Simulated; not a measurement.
# Tb2S4Rb2, PBE: a self-consistent calculation at fixed positions

Program: an electronic-structure code (development build), plane waves with its own PAW datasets. The cell is strained, with displaced atoms. It was generated, and needn't be a real material.

## Input

Lengths are in Å, energies in eV and positions fractional. Keys for the starting density, mixing and convergence are left out.

```yaml
crystal:
  lattice:
    - [6.037397, 3.604372, 0.097705]
    - [-1.946473, 3.49007, -0.00169]
    - [2.10534, 1.251429, 7.424171]
  atoms:
    - { symbol: Tb, position: [0.010611, 0.531083, 0.489912] }
    - { symbol: Tb, position: [0.495819, 0.958924, 0.515208] }
    - { symbol: S, position: [0.267968, 0.531539, 0.675239] }
    - { symbol: S, position: [0.771585, 0.970139, 0.668919] }
    - { symbol: S, position: [0.261615, 0.974276, 0.258058] }
    - { symbol: S, position: [0.760736, 0.437934, 0.344384] }
    - { symbol: Rb, position: [0.986978, 0.000572, 0.006297] }
    - { symbol: Rb, position: [0.537917, 0.469958, 0.015215] }
kpoints:
  mp_grid: { grid: [3, 5, 3], shift: [0.0, 0.5, 0.5] }
magnetization:
  spin_polarized: false
scf:
  occupations: { method: fermi_dirac }
  lower_state_search: "off"
hamiltonian:
  pseudopotentials: { kind: paw }
  xc: pbe
basis:
  ecutwfc: 420
```

## Result

- Free energy: -30032.5452 eV per cell, -3754.0681 eV per atom (its zero depends on the PAW datasets)
- Energy extrapolated to zero smearing: -30031.7732 eV per cell
- Valence electrons: 80
- k-points at the start of the run: 23
- Spin: not polarised

Electrons near each atom are the smooth valence density's integral over a sphere (radii in Å: Tb 1.40, S 1.32, Rb 1.40). The spheres may overlap, only waves up to 11 Å⁻¹ are summed, and the values aren't ionic charges.

| Atom | Electrons |
|---|---|
| Tb 1 | 17.02 |
| Tb 2 | 16.98 |
| S 3 | 5.48 |
| S 4 | 5.45 |
| S 5 | 5.34 |
| S 6 | 5.47 |
| Rb 7 | 7.49 |
| Rb 8 | 7.51 |

Long-wave Fourier components of the smooth valence density, as its integral over the cell times exp(-iG·r), in electrons:

| h k l | d, Å | Re | Im |
|---|---|---|---|
| 0 0 1 | 7.389 | -27.2 | -0.87 |
| 1 0 0 | 6.644 | 0.22 | 0.73 |
| 1 0 1 | 6.011 | -0.74 | -1.02 |
| 1 0 -1 | 4.293 | 0.48 | 2.75 |
| 0 1 0 | 3.994 | 0.15 | 5.90 |
| 1 0 2 | 3.798 | -2.20 | 7.96 |
| 0 0 2 | 3.695 | 27.6 | -4.56 |
| 0 1 -1 | 3.516 | 3.80 | -8.21 |
| 0 1 1 | 3.512 | -0.14 | -5.25 |
| 2 0 1 | 3.485 | -12.0 | -1.37 |
| 1 1 0 | 3.467 | -12.6 | -0.12 |
| 1 -1 0 | 3.381 | -17.1 | -0.09 |
| 1 1 1 | 3.365 | 22.0 | -2.11 |
| 2 0 0 | 3.322 | 21.3 | 0.06 |

This state isn't known to be the ground state.
